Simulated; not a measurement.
# Sn2F4N4H8, PBE: a self-consistent calculation at fixed positions

Program: an electronic-structure code (development build), plane waves with its own PAW datasets. The cell is strained, with displaced atoms. It was generated, and needn't be a real material.

## Input

Lengths are in Å, energies in eV and positions fractional. Keys for the starting density, mixing and convergence are left out.

```yaml
crystal:
  lattice:
    - [-0.101782, 6.284354, -0.043971]
    - [5.494049, -1.654842, 0.097738]
    - [1.317596, 0.011454, -4.897801]
  atoms:
    - { symbol: Sn, position: [0.008033, 0.002722, 0.993718] }
    - { symbol: Sn, position: [0.489845, 0.999931, 0.002526] }
    - { symbol: F, position: [0.431255, 0.751422, 0.757855] }
    - { symbol: F, position: [0.945186, 0.760716, 0.759249] }
    - { symbol: F, position: [0.058999, 0.232484, 0.231926] }
    - { symbol: F, position: [0.569795, 0.233551, 0.257979] }
    - { symbol: "N", position: [0.287226, 0.199057, 0.789913] }
    - { symbol: "N", position: [0.808753, 0.212309, 0.773486] }
    - { symbol: "N", position: [0.198167, 0.77542, 0.227831] }
    - { symbol: "N", position: [0.694367, 0.800708, 0.226524] }
    - { symbol: H, position: [0.300952, 0.226399, 0.549273] }
    - { symbol: H, position: [0.794428, 0.218626, 0.57853] }
    - { symbol: H, position: [0.189363, 0.776021, 0.412112] }
    - { symbol: H, position: [0.690151, 0.782076, 0.430715] }
    - { symbol: H, position: [0.359557, 0.401645, 0.776236] }
    - { symbol: H, position: [0.852969, 0.407711, 0.779211] }
    - { symbol: H, position: [0.163835, 0.601467, 0.221976] }
    - { symbol: H, position: [0.64259, 0.621593, 0.204134] }
kpoints:
  mp_grid: { grid: [3, 4, 4], shift: [0.5, 0.0, 0.0] }
magnetization:
  spin_polarized: false
scf:
  occupations: { method: fermi_dirac }
  lower_state_search: "off"
hamiltonian:
  pseudopotentials: { kind: paw }
  xc: pbe
basis:
  ecutwfc: 420
```

## Result

- Free energy: -16949.2015 eV per cell, -941.6223 eV per atom (its zero depends on the PAW datasets)
- Energy extrapolated to zero smearing: -16949.2015 eV per cell
- Valence electrons: 84
- k-points at the start of the run: 26
- Spin: not polarised

Electrons near each atom are the smooth valence density's integral over a sphere (radii in Å: Sn 1.40, F 0.96, N 1.02, H 0.66). The spheres may overlap, only waves up to 11 Å⁻¹ are summed, and the values aren't ionic charges.

| Atom | Electrons |
|---|---|
| Sn 1 | 13.04 |
| Sn 2 | 12.76 |
| F 3 | 6.71 |
| F 4 | 6.73 |
| F 5 | 6.75 |
| F 6 | 6.71 |
| N 7 | 5.29 |
| N 8 | 5.35 |
| N 9 | 5.55 |
| N 10 | 5.39 |
| H 11 | 0.67 |
| H 12 | 1.01 |
| H 13 | 1.12 |
| H 14 | 0.95 |
| H 15 | 0.81 |
| H 16 | 0.84 |
| H 17 | 1.06 |
| H 18 | 0.96 |

Long-wave Fourier components of the smooth valence density, as its integral over the cell times exp(-iG·r), in electrons:

| h k l | d, Å | Re | Im |
|---|---|---|---|
| 1 0 0 | 5.968 | 0.79 | -1.64 |
| 0 1 0 | 5.301 | 27.0 | 0.12 |
| 0 0 1 | 4.918 | 23.8 | 0.03 |
| 1 -1 0 | 4.776 | -0.86 | 0.13 |
| 0 1 1 | 4.146 | 13.9 | -0.64 |
| 1 0 1 | 3.956 | 1.63 | -0.56 |
| 1 -1 -1 | 3.728 | 0.13 | -1.26 |
| 1 0 -1 | 3.653 | 0.25 | -3.01 |
| 1 1 0 | 3.461 | 1.22 | -1.27 |
| 0 1 -1 | 3.232 | 23.2 | 0.24 |
| 1 -1 1 | 3.188 | 1.45 | 0.84 |
| 1 1 1 | 3.154 | 0.33 | -1.16 |
| 2 -1 0 | 3.040 | 19.7 | -0.77 |
| 2 0 0 | 2.984 | 17.9 | -0.64 |

This state isn't known to be the ground state.
